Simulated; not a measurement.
# Ca2Au4O8F, r2SCAN: a self-consistent calculation at fixed positions

Program: an electronic-structure code (development build), plane waves with its own PAW datasets. The cell is a crystal's, with a point defect. It was generated, and needn't be a real material.

## Input

Lengths are in Å, energies in eV and positions fractional. Keys for the starting density, mixing and convergence are left out.

```yaml
crystal:
  lattice:
    - [0.005889, 6.267296, 0.021328]
    - [6.34714, 0.005889, -0.058312]
    - [3.225424, 3.118703, -5.273225]
  atoms:
    - { symbol: Ca, position: [0.368035, 0.135412, 0.737351] }
    - { symbol: Ca, position: [0.610898, 0.873053, 0.239746] }
    - { symbol: Au, position: [0.533935, 0.49923, 0.984483] }
    - { symbol: Au, position: [0.998878, 0.485577, 0.529734] }
    - { symbol: Au, position: [0.001673, 0.488602, 0.995309] }
    - { symbol: Au, position: [0.994023, 0.022025, 0.479802] }
    - { symbol: O, position: [0.369478, 0.458534, 0.347125] }
    - { symbol: O, position: [0.996517, 0.270369, 0.84406] }
    - { symbol: O, position: [0.75156, 0.165524, 0.362461] }
    - { symbol: O, position: [0.673072, 0.853417, 0.849483] }
    - { symbol: O, position: [0.627189, 0.524069, 0.643454] }
    - { symbol: O, position: [0.018891, 0.720354, 0.140304] }
    - { symbol: O, position: [0.208739, 0.834902, 0.649854] }
    - { symbol: O, position: [0.321407, 0.104461, 0.16837] }
    - { symbol: F, position: [0.286207, 0.534589, 0.66143] }
kpoints:
  mp_grid: { grid: [4, 4, 4], shift: [0.5, 0.5, 0.0] }
magnetization:
  spin_polarized: false
scf:
  occupations: { method: fermi_dirac, width: 0.0482 }
  lower_state_search: "off"
hamiltonian:
  pseudopotentials: { kind: paw }
  xc: r2scan
total_charge: -1
basis:
  ecutwfc: 500
```

## Result

- Free energy: -61634.2625 eV per cell, -4108.9508 eV per atom (its zero depends on the PAW datasets)
- Energy extrapolated to zero smearing: -61634.2620 eV per cell
- Valence electrons: 152
- k-points at the start of the run: 32
- Spin: not polarised

Electrons near each atom are the smooth valence density's integral over a sphere (radii in Å: Ca 1.40, Au 1.40, O 0.95, F 0.96). The spheres may overlap, only waves up to 11 Å⁻¹ are summed, and the values aren't ionic charges.

| Atom | Electrons |
|---|---|
| Ca 1 | 8.39 |
| Ca 2 | 8.35 |
| Au 3 | 17.94 |
| Au 4 | 17.97 |
| Au 5 | 17.97 |
| Au 6 | 17.97 |
| O 7 | 5.59 |
| O 8 | 5.70 |
| O 9 | 5.60 |
| O 10 | 5.62 |
| O 11 | 5.56 |
| O 12 | 5.51 |
| O 13 | 5.57 |
| O 14 | 5.60 |
| F 15 | 6.85 |

Long-wave Fourier components of the smooth valence density, as its integral over the cell times exp(-iG·r), in electrons:

| h k l | d, Å | Re | Im |
|---|---|---|---|
| 0 1 1 | 5.478 | -19.3 | -8.92 |
| 1 0 0 | 5.399 | 19.4 | -3.74 |
| 0 1 0 | 5.388 | -26.9 | -3.36 |
| 1 0 1 | 5.366 | -13.5 | 7.03 |
| 0 0 1 | 5.254 | -4.18 | 8.44 |
| 1 1 1 | 4.464 | -6.28 | -5.86 |
| 1 -1 0 | 4.455 | 1.26 | 6.42 |
| 1 -1 -1 | 3.428 | -1.70 | -6.02 |
| 1 1 2 | 3.416 | 11.8 | 0.81 |
| 1 1 0 | 3.388 | -6.00 | -1.17 |
| 1 -1 1 | 3.368 | 1.47 | -6.93 |
| 0 2 1 | 3.173 | -9.72 | 8.50 |
| 2 0 1 | 3.134 | 11.1 | -10.4 |
| 0 1 2 | 3.091 | -16.3 | 5.18 |

This state isn't known to be the ground state.
